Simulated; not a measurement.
# P2Tl2O8, r2SCAN: a self-consistent calculation at fixed positions

Program: an electronic-structure code (development build), plane waves with its own PAW datasets. The cell is strained, with displaced atoms. It was generated, and needn't be a real material.

## Input

Lengths are in Å, energies in eV and positions fractional. Keys for the starting density, mixing and convergence are left out.

```yaml
crystal:
  lattice:
    - [2.840476, 4.095701, -0.01876]
    - [2.576098, -3.917634, 0.108624]
    - [-0.11778, 0.112451, -7.155772]
  atoms:
    - { symbol: P, position: [0.358649, 0.598389, 0.767811] }
    - { symbol: P, position: [0.627923, 0.332255, 0.272398] }
    - { symbol: Tl, position: [0.989443, 0.967236, 0.005627] }
    - { symbol: Tl, position: [0.034848, 0.056576, 0.503895] }
    - { symbol: O, position: [0.71503, 0.763446, 0.729423] }
    - { symbol: O, position: [0.297893, 0.232817, 0.251784] }
    - { symbol: O, position: [0.814296, 0.747337, 0.244704] }
    - { symbol: O, position: [0.233597, 0.235836, 0.740595] }
    - { symbol: O, position: [0.284449, 0.771909, 0.893831] }
    - { symbol: O, position: [0.774378, 0.277822, 0.433119] }
    - { symbol: O, position: [0.716717, 0.180364, 0.064121] }
    - { symbol: O, position: [0.265905, 0.795335, 0.567408] }
kpoints:
  mp_grid: { grid: [4, 4, 3], shift: [0.0, 0.5, 0.0] }
magnetization:
  spin_polarized: false
scf:
  occupations: { method: fermi_dirac }
  lower_state_search: "off"
hamiltonian:
  pseudopotentials: { kind: paw }
  xc: r2scan
basis:
  ecutwfc: 500
```

## Result

- Free energy: -28976.9096 eV per cell, -2414.7425 eV per atom (its zero depends on the PAW datasets)
- Energy extrapolated to zero smearing: -28976.9081 eV per cell
- Valence electrons: 84
- k-points at the start of the run: 24
- Spin: not polarised

Electrons near each atom are the smooth valence density's integral over a sphere (radii in Å: P 1.39, Tl 1.40, O 0.95). The spheres may overlap, only waves up to 11 Å⁻¹ are summed, and the values aren't ionic charges.

| Atom | Electrons |
|---|---|
| P 1 | 8.99 |
| P 2 | 8.26 |
| Tl 3 | 11.43 |
| Tl 4 | 11.63 |
| O 5 | 5.76 |
| O 6 | 5.91 |
| O 7 | 5.73 |
| O 8 | 5.94 |
| O 9 | 6.17 |
| O 10 | 6.03 |
| O 11 | 5.77 |
| O 12 | 5.70 |

Long-wave Fourier components of the smooth valence density, as the integral over the cell of the density times exp(-iG·r), in electrons:

| h k l | d, Å | Re | Im |
|---|---|---|---|
| 0 0 1 | 7.150 | -1.85 | 1.19 |
| 1 0 0 | 4.623 | 12.8 | -1.85 |
| 0 1 0 | 4.346 | 19.0 | -1.46 |
| 1 -1 0 | 3.998 | 15.4 | -1.93 |
| 1 0 -1 | 3.901 | -14.3 | 4.54 |
| 1 0 1 | 3.864 | 10.9 | 0.77 |
| 0 1 -1 | 3.792 | 14.2 | 4.48 |
| 0 1 1 | 3.640 | -9.45 | 4.65 |
| 0 0 2 | 3.575 | 3.62 | -0.80 |
| 1 -1 1 | 3.540 | -8.87 | 0.34 |
| 1 -1 -1 | 3.441 | 8.58 | 0.40 |
| 1 0 -2 | 2.842 | 12.2 | 1.95 |
| 0 1 -2 | 2.825 | 14.2 | 1.20 |
| 1 0 2 | 2.814 | 15.4 | 0.84 |

This state isn't known to be the ground state.
